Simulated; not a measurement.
# FeCo, PBE: a self-consistent calculation at fixed positions

Program: an electronic-structure code (development build), plane waves with its own PAW datasets. The cell is a known structure type with other elements put in, at an estimated volume, with no exact symmetry. It was generated, and needn't be a real material.

## Input

Lengths are in Å, energies in eV and positions fractional. Keys for the starting density, mixing and convergence are left out.

```yaml
crystal:
  lattice:
    - [2.51156726, -0.05486748, -0.04334491]
    - [-1.24812721, 2.2209914, 0.02758159]
    - [0.11253062, -2.614e-05, 4.03054437]
  atoms:
    - { symbol: Fe, position: [0.318923801, 0.644847286, 0.256462408], spin: 2.34, spin_axis: [0.0, 0.0, 1.0] }
    - { symbol: Co, position: [0.64394594, 0.327108038, 0.757556794], spin: 1.76, spin_axis: [0.48164, 0.0, -0.87637] }
kpoints:
  mp_grid: { grid: [8, 8, 5], shift: [0.0, 0.5, 0.0] }
magnetization:
  noncollinear: true
  spin_orbit: false
scf:
  occupations: { method: fermi_dirac, width: 0.036 }
hamiltonian:
  pseudopotentials: { kind: paw }
  xc: pbe
basis:
  ecutwfc: 420
```

## Result

The moments were held by a constraint that the input above leaves out: spin_locking {"lock_directions": true}.

- Free energy: -9606.2574 eV per cell, -4803.1287 eV per atom (its zero depends on the PAW datasets)
- Energy extrapolated to zero smearing: -9606.2482 eV per cell
- Valence electrons: 33
- k-points at the start of the run: 160
- Spin: spinor wavefunctions
- Total spin moment of the cell: about (0.4, 0.0, 0.8) μB

Electrons near each atom are the smooth valence density's integral over a sphere (radii in Å: Fe 1.40, Co 1.39). The spheres may overlap, only waves up to 11 Å⁻¹ are summed, and the values aren't ionic charges. The spin moments are the program's own, under a smooth weight round each atom that overlaps its neighbours', so an atom can show some of a neighbour's spin and they needn't add up to the total.

| Atom | Electrons | Spin moment (x, y, z), μB |
|---|---|---|
| Fe 1 | 16.09 | 0.00, 0.00, 1.40 |
| Co 2 | 17.09 | 0.37, 0.00, -0.66 |

Long-wave Fourier components of the smooth valence density, as its integral over the cell times exp(-iG·r), in electrons:

| h k l | d, Å | Re | Im |
|---|---|---|---|
| 0 0 1 | 4.032 | 0.14 | 1.10 |
| 1 -1 0 | 2.197 | -8.37 | -1.31 |
| 0 1 0 | 2.193 | -10.4 | -1.91 |
| 1 0 0 | 2.163 | -10.0 | -0.16 |
| 0 0 2 | 2.016 | -17.9 | 1.59 |
| 1 -1 1 | 1.936 | 15.6 | -0.76 |
| 0 1 1 | 1.929 | 14.5 | 0.00 |
| 0 1 -1 | 1.924 | -14.4 | -1.28 |
| 1 -1 -1 | 1.923 | -15.5 | -0.62 |
| 1 0 1 | 1.914 | -14.5 | -1.67 |
| 1 0 -1 | 1.897 | 14.1 | 2.92 |
| 1 -1 2 | 1.491 | 5.73 | 0.68 |
| 0 1 2 | 1.486 | 7.03 | 0.95 |
| 1 0 2 | 1.483 | 6.63 | -0.79 |
